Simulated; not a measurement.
# In2Sb4S8Br2, PBE: a self-consistent calculation at fixed positions

Program: an electronic-structure code (development build), plane waves with its own PAW datasets. The cell is a known structure type with other elements put in, at an estimated volume, with no exact symmetry. It was generated, and needn't be a real material.

## Input

Lengths are in Å, energies in eV and positions fractional. Keys for the starting density, mixing and convergence are left out.

```yaml
crystal:
  lattice:
    - [0.02094555, 3.89140105, 0.02983658]
    - [10.1385348, -1.89105616, -0.06207414]
    - [-4.38088436, 1.84321475, -10.271406]
  atoms:
    - { symbol: In, position: [0.340967, 0.102209, 0.433429] }
    - { symbol: In, position: [0.674988, 0.898061, 0.566727] }
    - { symbol: Sb, position: [0.038694, 0.310481, 0.213687] }
    - { symbol: Sb, position: [0.977907, 0.698669, 0.7835] }
    - { symbol: Sb, position: [0.700138, 0.324775, 0.907166] }
    - { symbol: Sb, position: [0.28587, 0.683016, 0.088956] }
    - { symbol: S, position: [0.207739, 0.08371, 0.653801] }
    - { symbol: S, position: [0.784359, 0.921819, 0.344003] }
    - { symbol: S, position: [0.299086, 0.503884, 0.874975] }
    - { symbol: S, position: [0.679051, 0.486034, 0.127321] }
    - { symbol: S, position: [0.104896, 0.173475, 0.975292] }
    - { symbol: S, position: [0.912807, 0.820766, 0.019072] }
    - { symbol: S, position: [0.456259, 0.132382, 0.210793] }
    - { symbol: S, position: [0.528587, 0.862532, 0.781426] }
    - { symbol: Br, position: [0.909567, 0.330195, 0.526592] }
    - { symbol: Br, position: [0.114403, 0.669294, 0.466551] }
kpoints:
  mp_grid: { grid: [5, 2, 2], shift: [0.0, 0.5, 0.0] }
magnetization:
  spin_polarized: true
scf:
  occupations: { method: fermi_dirac }
hamiltonian:
  pseudopotentials: { kind: paw }
  xc: pbe
basis:
  ecutwfc: 420
```

## Result

- Free energy: -49922.9424 eV per cell, -3120.1839 eV per atom (its zero depends on the PAW datasets)
- Energy extrapolated to zero smearing: -49922.9421 eV per cell
- Valence electrons: 148
- k-points at the start of the run: 10
- Spin: collinear, with every site's spin moment under 0.01 μB

Electrons near each atom are the smooth valence density's integral over a sphere (radii in Å: In 1.40, Sb 1.40, S 1.32, Br 1.40). The spheres may overlap, only waves up to 11 Å⁻¹ are summed, and the values aren't ionic charges.

| Atom | Electrons |
|---|---|
| In 1 | 11.39 |
| In 2 | 11.37 |
| Sb 3 | 12.90 |
| Sb 4 | 12.98 |
| Sb 5 | 12.97 |
| Sb 6 | 12.96 |
| S 7 | 5.29 |
| S 8 | 5.30 |
| S 9 | 5.36 |
| S 10 | 5.34 |
| S 11 | 5.25 |
| S 12 | 5.30 |
| S 13 | 5.23 |
| S 14 | 5.31 |
| Br 15 | 6.05 |
| Br 16 | 6.04 |

Long-wave Fourier components of the smooth valence density, as its integral over the cell times exp(-iG·r), in electrons:

| h k l | d, Å | Re | Im |
|---|---|---|---|
| 0 0 1 | 10.306 | 9.81 | 0.20 |
| 0 1 0 | 9.352 | 2.44 | 0.17 |
| 0 1 -1 | 8.842 | -11.9 | -0.22 |
| 0 1 1 | 5.882 | -44.0 | 0.38 |
| 0 1 -2 | 5.506 | -5.40 | 0.46 |
| 0 0 2 | 5.153 | 8.99 | 0.13 |
| 0 2 -1 | 5.062 | -13.2 | 1.96 |
| 0 2 0 | 4.676 | -24.7 | 1.79 |
| 0 2 -2 | 4.421 | 3.54 | -1.48 |
| 0 1 2 | 3.916 | 15.2 | -0.45 |
| 1 0 0 | 3.813 | 10.4 | -2.14 |
| 1 -1 1 | 3.787 | 8.11 | -1.40 |
| 0 2 1 | 3.746 | -20.5 | -0.03 |
| 0 1 -3 | 3.727 | -18.6 | 2.12 |

This state isn't known to be the ground state.
